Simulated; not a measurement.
# Ru2LiO6Au3, PBEsol: a self-consistent calculation at fixed positions

Program: an electronic-structure code (development build), plane waves with its own PAW datasets. The cell is a known structure type with other elements put in, then strained and with its atoms displaced. It was generated, and needn't be a real material.

## Input

Lengths are in Å, energies in eV and positions fractional. Keys for the starting density, mixing and convergence are left out.

```yaml
crystal:
  lattice:
    - [2.649522, 4.386822, 0.124479]
    - [2.727771, -4.432079, -0.100679]
    - [1.790483, -0.171869, -6.342474]
  atoms:
    - { symbol: Ru, position: [0.33128, 0.670612, 0.002501] }
    - { symbol: Ru, position: [0.662774, 0.346619, 0.998973] }
    - { symbol: Li, position: [0.986635, 0.995567, 0.008537] }
    - { symbol: O, position: [0.402331, 0.41724, 0.854345] }
    - { symbol: O, position: [0.632619, 0.628419, 0.128007] }
    - { symbol: O, position: [0.696175, 0.051246, 0.83957] }
    - { symbol: O, position: [0.904458, 0.261211, 0.177419] }
    - { symbol: O, position: [0.265672, 0.930612, 0.171716] }
    - { symbol: O, position: [0.063737, 0.720043, 0.847251] }
    - { symbol: Au, position: [0.829286, 0.190827, 0.488642] }
    - { symbol: Au, position: [0.186088, 0.828613, 0.515532] }
    - { symbol: Au, position: [0.492195, 0.505147, 0.488475] }
kpoints:
  mp_grid: { grid: [4, 4, 3], shift: [0.5, 0.0, 0.0] }
magnetization:
  spin_polarized: false
scf:
  occupations: { method: fermi_dirac }
  lower_state_search: "off"
hamiltonian:
  pseudopotentials: { kind: paw }
  xc: pbesol
basis:
  ecutwfc: 420
```

## Result

- Free energy: -54214.6715 eV per cell, -4517.8893 eV per atom (its zero depends on the PAW datasets)
- Energy extrapolated to zero smearing: -54214.5118 eV per cell
- Valence electrons: 128
- k-points at the start of the run: 24
- Spin: not polarised

Electrons near each atom are the smooth valence density's integral over a sphere (radii in Å: Ru 1.40, Li 1.40, O 0.95, Au 1.40). The spheres may overlap, only waves up to 11 Å⁻¹ are summed, and the values aren't ionic charges.

| Atom | Electrons |
|---|---|
| Ru 1 | 15.98 |
| Ru 2 | 15.97 |
| Li 3 | 3.79 |
| O 4 | 5.72 |
| O 5 | 5.75 |
| O 6 | 5.61 |
| O 7 | 5.68 |
| O 8 | 5.59 |
| O 9 | 5.71 |
| Au 10 | 17.84 |
| Au 11 | 17.76 |
| Au 12 | 17.69 |

Long-wave Fourier components of the smooth valence density, as its integral over the cell times exp(-iG·r), in electrons:

| h k l | d, Å | Re | Im |
|---|---|---|---|
| 0 0 1 | 6.344 | -1.25 | -1.30 |
| 0 1 0 | 4.472 | -12.8 | 2.16 |
| 1 0 0 | 4.460 | -13.0 | 0.10 |
| 1 -1 0 | 4.405 | -14.8 | -0.01 |
| 0 1 1 | 4.196 | -11.6 | 2.72 |
| 1 0 1 | 4.060 | -6.64 | 1.66 |
| 1 -1 -1 | 3.707 | -5.31 | -1.17 |
| 1 -1 1 | 3.536 | -2.47 | -2.62 |
| 1 0 -1 | 3.341 | -10.4 | 2.90 |
| 0 1 -1 | 3.281 | -5.25 | 2.73 |
| 0 0 2 | 3.172 | 48.0 | 1.55 |
| 0 1 2 | 2.971 | -8.02 | -1.50 |
| 1 0 2 | 2.878 | -12.4 | -3.09 |
| 1 1 1 | 2.660 | -28.1 | 0.72 |

This state isn't known to be the ground state.
